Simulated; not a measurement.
# BiKS2, a composed functional: a self-consistent calculation at fixed positions

Program: an electronic-structure code (development build), plane waves with its own PAW datasets. The cell matches entry 1559617 of the Crystallography Open Database, at 1.040 times its volume per atom.

## Input

Lengths are in Å, energies in eV and positions fractional. Keys for the starting density, mixing and convergence are left out.

```yaml
crystal:
  lattice:
    - [2.091799, 3.623096, 0.0]
    - [-2.091799, 3.623096, 0.0]
    - [0.0, -2.415397, 7.461198]
  atoms:
    - { symbol: Bi, position: [0.0, 0.0, 0.0] }
    - { symbol: K, position: [0.5, 0.5, 0.5] }
    - { symbol: S, position: [0.73773, 0.73773, 0.21319] }
    - { symbol: S, position: [0.26227, 0.26227, 0.78681] }
kpoints:
  mp_grid: { grid: [3, 3, 2], shift: [0, 0, 0] }
magnetization:
  spin_polarized: false
scf:
  occupations: { method: fermi_dirac }
hamiltonian:
  pseudopotentials: { kind: paw }
  xc:
    exchange: pbe
    correlation: pbe
    exx: { coeff: 0.311, omega: 0.275 }
basis:
  ecutwfc: 420
```

## Result

The hybrid ran on the mesh above. Its free energy and density were then corrected to a 5×5×3 mesh, by adding the change that a PBE run showed between the two meshes.

- Free energy: -15748.6248 eV per cell, -3937.1562 eV per atom (its zero depends on the PAW datasets)
- Valence electrons: 36
- k-points at the start of the run: 8
- Spin: not polarised

Electrons near each atom are the smooth valence density's integral over a sphere (radii in Å: Bi 1.40, K 1.40, S 1.32). The spheres may overlap, only waves up to 11 Å⁻¹ are summed, and the values aren't ionic charges.

| Atom | Electrons |
|---|---|
| Bi 1 | 12.50 |
| K 2 | 7.83 |
| S 3 | 5.25 |
| S 4 | 5.25 |

Long-wave Fourier components of the smooth valence density, as the integral over the cell of the density times exp(-iG·r), in electrons:

| h k l | d, Å | Re | Im |
|---|---|---|---|
| 0 0 1 | 7.461 | 7.68 | 0.00 |
| 0 0 2 | 3.731 | 8.91 | 0.00 |
| 0 1 0 | 3.576 | 2.82 | 0.00 |
| 1 0 0 | 3.576 | 2.82 | 0.00 |
| 1 1 -1 | 3.576 | 2.82 | 0.00 |
| 0 1 -1 | 3.447 | 8.04 | 0.00 |
| 1 0 -1 | 3.447 | 8.04 | 0.00 |
| 1 1 0 | 3.447 | 8.04 | 0.00 |
| 1 1 -2 | 3.041 | 18.2 | 0.00 |
| 0 1 1 | 3.041 | 18.2 | 0.00 |
| 1 0 1 | 3.041 | 18.2 | 0.00 |
| 0 1 -2 | 2.816 | 0.81 | 0.00 |
| 1 0 -2 | 2.816 | 0.81 | 0.00 |
| 1 1 1 | 2.816 | 0.81 | 0.00 |

This state isn't known to be the ground state.
